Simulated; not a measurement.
# BaTiO3, PBE: a self-consistent calculation at fixed positions

Program: an electronic-structure code (development build), plane waves with its own PAW datasets. The cell matches entry 9016638 of the Crystallography Open Database, at 1.048 times its volume per atom.

## Input

Lengths are in Å, energies in eV and positions fractional. Keys for the starting density, mixing and convergence are left out.

```yaml
crystal:
  lattice:
    - [-4.05002565, 0.0, 0.0]
    - [0.0, -2.88211624, 2.88973403]
    - [0.0, 2.88211624, 2.88973403]
  atoms:
    - { symbol: Ba, position: [0.0, 0.0, 0.0] }
    - { symbol: Ti, position: [0.5, 0.5169, 0.5169] }
    - { symbol: O, position: [0.0, 0.401, 0.401] }
    - { symbol: O, position: [0.5, 0.9926, 0.5046] }
    - { symbol: O, position: [0.5, 0.5046, 0.9926] }
kpoints:
  mp_grid: { grid: [5, 5, 5], shift: [0.0, 0.5, 0.5] }
magnetization:
  spin_polarized: false
scf:
  occupations: { method: fermi_dirac }
  lower_state_search: "off"
hamiltonian:
  pseudopotentials: { kind: paw }
  xc: pbe
basis:
  ecutwfc: 420
```

## Result

- Free energy: -10158.6135 eV per cell, -2031.7227 eV per atom (its zero depends on the PAW datasets)
- Energy extrapolated to zero smearing: -10158.6135 eV per cell
- Valence electrons: 40
- k-points at the start of the run: 27
- Spin: not polarised

Electrons near each atom are the smooth valence density's integral over a sphere (radii in Å: Ba 1.40, Ti 1.40, O 0.95). The spheres may overlap, only waves up to 11 Å⁻¹ are summed, and the values aren't ionic charges.

| Atom | Electrons |
|---|---|
| Ba 1 | 7.49 |
| Ti 2 | 11.35 |
| O 3 | 5.66 |
| O 4 | 5.66 |
| O 5 | 5.66 |

Long-wave Fourier components of the smooth valence density, as its integral over the cell times exp(-iG·r), in electrons:

| h k l | d, Å | Re | Im |
|---|---|---|---|
| 0 0 1 | 4.081 | -7.48 | -1.71 |
| 0 1 0 | 4.081 | -7.48 | -1.71 |
| 1 0 0 | 4.050 | -8.50 | 0.00 |
| 0 1 1 | 2.890 | 2.60 | 2.56 |
| 0 1 -1 | 2.882 | 5.74 | 0.00 |
| 1 1 0 | 2.875 | 6.48 | -3.65 |
| 1 -1 0 | 2.875 | 6.48 | 3.65 |
| 1 0 1 | 2.875 | 6.48 | -3.65 |
| 1 0 -1 | 2.875 | 6.48 | 3.65 |
| 1 1 1 | 2.352 | 4.84 | 4.92 |
| 1 -1 -1 | 2.352 | 4.84 | -4.92 |
| 1 1 -1 | 2.348 | 7.16 | 0.00 |
| 1 -1 1 | 2.348 | 7.16 | 0.00 |
| 0 0 2 | 2.041 | 13.0 | 2.07 |

This state isn't known to be the ground state.
